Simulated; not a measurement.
# CdCrF6, r2SCAN +U: a self-consistent calculation at fixed positions

Program: an electronic-structure code (development build), plane waves with its own PAW datasets. The cell is strained, with displaced atoms. It was generated, and needn't be a real material.

## Input

Lengths are in Å, energies in eV and positions fractional. Keys for the starting density, mixing and convergence are left out.

```yaml
crystal:
  lattice:
    - [2.400955, 4.363228, 0.199893]
    - [-2.561381, 4.45585, 0.118754]
    - [0.127538, -2.771768, 4.627506]
  atoms:
    - { symbol: Cd, position: [0.502715, 0.500173, 0.523307] }
    - { symbol: Cr, position: [0.992896, 0.990547, 0.978722] }
    - { symbol: F, position: [0.219403, 0.607075, 0.78707] }
    - { symbol: F, position: [0.926549, 0.228705, 0.790042] }
    - { symbol: F, position: [0.607974, 0.929511, 0.784186] }
    - { symbol: F, position: [0.793373, 0.330409, 0.20941] }
    - { symbol: F, position: [0.069694, 0.781383, 0.255907] }
    - { symbol: F, position: [0.366266, 0.080946, 0.22628] }
kpoints:
  mp_grid: { grid: [4, 4, 4], shift: [0.5, 0.5, 0.5] }
magnetization:
  spin_polarized: true
scf:
  occupations: { method: fermi_dirac }
hamiltonian:
  pseudopotentials: { kind: paw }
  xc: r2scan
  hubbard:
    projectors: all-electron-ortho-atomic
    sites: [{ species: Cr, l: d, u_eff: 5.37 }]
basis:
  ecutwfc: 500
```

## Result

- Free energy: -16508.4112 eV per cell, -2063.5514 eV per atom (its zero depends on the PAW datasets)
- Energy extrapolated to zero smearing: -16508.4111 eV per cell
- Valence electrons: 76
- k-points at the start of the run: 32
- Spin: collinear
- Total spin moment of the cell: about 2.0 μB

Electrons near each atom are the smooth valence density's integral over a sphere (radii in Å: Cd 1.40, Cr 1.40, F 0.96). The spheres may overlap, only waves up to 11 Å⁻¹ are summed, and the values aren't ionic charges. The spin moments are the program's own, from other spheres that don't overlap.

| Atom | Electrons | Spin moment, μB |
|---|---|---|
| Cd 1 | 18.60 | -0.01 |
| Cr 2 | 15.26 | 1.62 |
| F 3 | 6.80 | -0.02 |
| F 4 | 6.79 | -0.03 |
| F 5 | 6.74 | 0.01 |
| F 6 | 6.81 | -0.02 |
| F 7 | 6.72 | -0.03 |
| F 8 | 6.73 | 0.00 |

Eigenvalues of the Hubbard occupation matrices (spin up; spin down):

- Cr 2 3d: 0.25 0.31 0.38 0.97 0.97; 0.10 0.12 0.16 0.26 0.29

Long-wave Fourier components of the smooth valence density, as its integral over the cell times exp(-iG·r), in electrons:

| h k l | d, Å | Re | Im |
|---|---|---|---|
| 0 0 1 | 4.723 | 1.53 | 3.52 |
| 0 1 0 | 4.202 | 0.18 | -1.30 |
| 1 0 0 | 4.144 | -0.18 | -0.03 |
| 1 1 -1 | 4.117 | -1.70 | -1.70 |
| 1 1 0 | 3.864 | 27.8 | 1.25 |
| 0 1 -1 | 3.723 | 27.7 | 1.44 |
| 1 0 -1 | 3.545 | 26.6 | 3.33 |
| 1 0 1 | 2.811 | 19.6 | -0.84 |
| 0 1 1 | 2.765 | 19.0 | -3.83 |
| 1 1 -2 | 2.666 | 21.6 | 0.90 |
| 1 2 -1 | 2.568 | 5.90 | -0.14 |
| 2 1 -1 | 2.482 | 6.97 | -0.45 |
| 1 -1 0 | 2.479 | 5.29 | 1.27 |
| 1 1 1 | 2.465 | -5.99 | 1.33 |

This state isn't known to be the ground state.
